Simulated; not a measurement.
# Zn3Gd, PBE: a self-consistent calculation at fixed positions

Program: an electronic-structure code (development build), plane waves with its own PAW datasets. The cell is a known structure type with other elements put in, then strained and with its atoms displaced. It was generated, and needn't be a real material.

## Input

Lengths are in Å, energies in eV and positions fractional. Keys for the starting density, mixing and convergence are left out.

```yaml
crystal:
  lattice:
    - [0.061095, 3.708268, 3.742628]
    - [3.562273, 0.098681, 3.705041]
    - [3.629804, 3.738213, 0.031149]
  atoms:
    - { symbol: Zn, position: [0.249624, 0.265513, 0.256516] }
    - { symbol: Zn, position: [0.751833, 0.75209, 0.73984] }
    - { symbol: Zn, position: [0.493773, 0.489527, 0.500625] }
    - { symbol: Gd, position: [0.019189, 0.998046, 0.973267] }
kpoints:
  mp_grid: { grid: [4, 4, 4], shift: [0.0, 0.0, 0.5] }
magnetization:
  spin_polarized: false
scf:
  occupations: { method: fermi_dirac }
  lower_state_search: "off"
hamiltonian:
  pseudopotentials: { kind: paw }
  xc: pbe
basis:
  ecutwfc: 420
```

## Result

- Free energy: -19282.7122 eV per cell, -4820.6781 eV per atom (its zero depends on the PAW datasets)
- Energy extrapolated to zero smearing: -19282.2611 eV per cell
- Valence electrons: 54
- k-points at the start of the run: 32
- Spin: not polarised

Electrons near each atom are the smooth valence density's integral over a sphere (radii in Å: Zn 1.40, Gd 1.40). The spheres may overlap, only waves up to 11 Å⁻¹ are summed, and the values aren't ionic charges.

| Atom | Electrons |
|---|---|
| Zn 1 | 11.02 |
| Zn 2 | 11.02 |
| Zn 3 | 10.91 |
| Gd 4 | 15.80 |

Long-wave Fourier components of the smooth valence density, as its integral over the cell times exp(-iG·r), in electrons:

| h k l | d, Å | Re | Im |
|---|---|---|---|
| 1 1 1 | 4.285 | 5.19 | -0.28 |
| 0 0 1 | 4.239 | 2.16 | 2.26 |
| 1 0 0 | 4.189 | 3.39 | -1.98 |
| 0 1 0 | 4.133 | 2.48 | -0.43 |
| 1 1 0 | 3.708 | 2.83 | 0.76 |
| 1 0 1 | 3.672 | 2.87 | 0.78 |
| 0 1 1 | 3.564 | 2.62 | 3.53 |
| 2 1 1 | 2.634 | 32.5 | -0.30 |
| 1 1 2 | 2.604 | 32.0 | 2.26 |
| 0 1 -1 | 2.585 | 32.0 | -1.91 |
| 1 0 -1 | 2.572 | 31.7 | -2.50 |
| 1 2 1 | 2.567 | 31.7 | 0.35 |
| 1 -1 0 | 2.513 | 31.4 | -0.61 |
| 2 1 2 | 2.243 | -0.90 | -0.02 |

This state isn't known to be the ground state.
